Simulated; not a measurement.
# P2Bi3K3, LDA: a self-consistent calculation at fixed positions

Program: an electronic-structure code (development build), plane waves with its own PAW datasets. The cell is a known structure type with other elements put in, at an estimated volume. It was generated, and needn't be a real material.

## Input

Lengths are in Å, energies in eV and positions fractional. Keys for the starting density, mixing and convergence are left out.

```yaml
crystal:
  lattice:
    - [3.15977, 5.472877, 0.0]
    - [-3.15977, 5.472877, 0.0]
    - [0.0, -3.648584, 7.339649]
  atoms:
    - { symbol: P, position: [0.7434, 0.7434, 0.2302] }
    - { symbol: P, position: [0.2566, 0.2566, 0.7698] }
    - { symbol: Bi, position: [0.5, 0.5, 0.0] }
    - { symbol: Bi, position: [0.0, 0.5, 0.0] }
    - { symbol: Bi, position: [0.5, 0.0, 0.0] }
    - { symbol: K, position: [0.5, 0.5, 0.5] }
    - { symbol: K, position: [0.0925, 0.0925, 0.2775] }
    - { symbol: K, position: [0.9075, 0.9075, 0.7225] }
kpoints:
  mp_grid: { grid: [4, 4, 3], shift: [0.0, 0.0, 0.5] }
magnetization:
  spin_polarized: false
scf:
  occupations: { method: fermi_dirac }
  lower_state_search: "off"
hamiltonian:
  pseudopotentials: { kind: paw }
  xc: lda
basis:
  ecutwfc: 420
```

## Result

- Free energy: -42196.7825 eV per cell, -5274.5978 eV per atom (its zero depends on the PAW datasets)
- Energy extrapolated to zero smearing: -42196.6816 eV per cell
- Valence electrons: 82
- k-points at the start of the run: 17
- Spin: not polarised

Electrons near each atom are the smooth valence density's integral over a sphere (radii in Å: P 1.39, Bi 1.40, K 1.40). The spheres may overlap, only waves up to 11 Å⁻¹ are summed, and the values aren't ionic charges.

| Atom | Electrons |
|---|---|
| P 1 | 4.68 |
| P 2 | 4.68 |
| Bi 3 | 13.08 |
| Bi 4 | 13.08 |
| Bi 5 | 13.08 |
| K 6 | 7.79 |
| K 7 | 7.83 |
| K 8 | 7.83 |

Long-wave Fourier components of the smooth valence density, as its integral over the cell times exp(-iG·r), in electrons:

| h k l | d, Å | Re | Im |
|---|---|---|---|
| 0 0 1 | 7.340 | 30.3 | 0.00 |
| 0 1 0 | 5.311 | -7.37 | 0.00 |
| 1 0 0 | 5.311 | -7.37 | 0.00 |
| 1 1 -1 | 5.311 | -7.37 | 0.00 |
| 0 1 -1 | 4.901 | -6.20 | 0.00 |
| 1 0 -1 | 4.901 | -6.20 | 0.00 |
| 1 1 0 | 4.901 | -6.20 | 0.00 |
| 0 1 1 | 3.881 | -6.76 | 0.00 |
| 1 0 1 | 3.881 | -6.76 | 0.00 |
| 1 1 -2 | 3.881 | -6.76 | 0.00 |
| 0 0 2 | 3.670 | 18.2 | 0.00 |
| 0 1 -2 | 3.431 | -26.2 | 0.00 |
| 1 0 -2 | 3.431 | -26.2 | 0.00 |
| 1 1 1 | 3.431 | -26.2 | 0.00 |

This state isn't known to be the ground state.
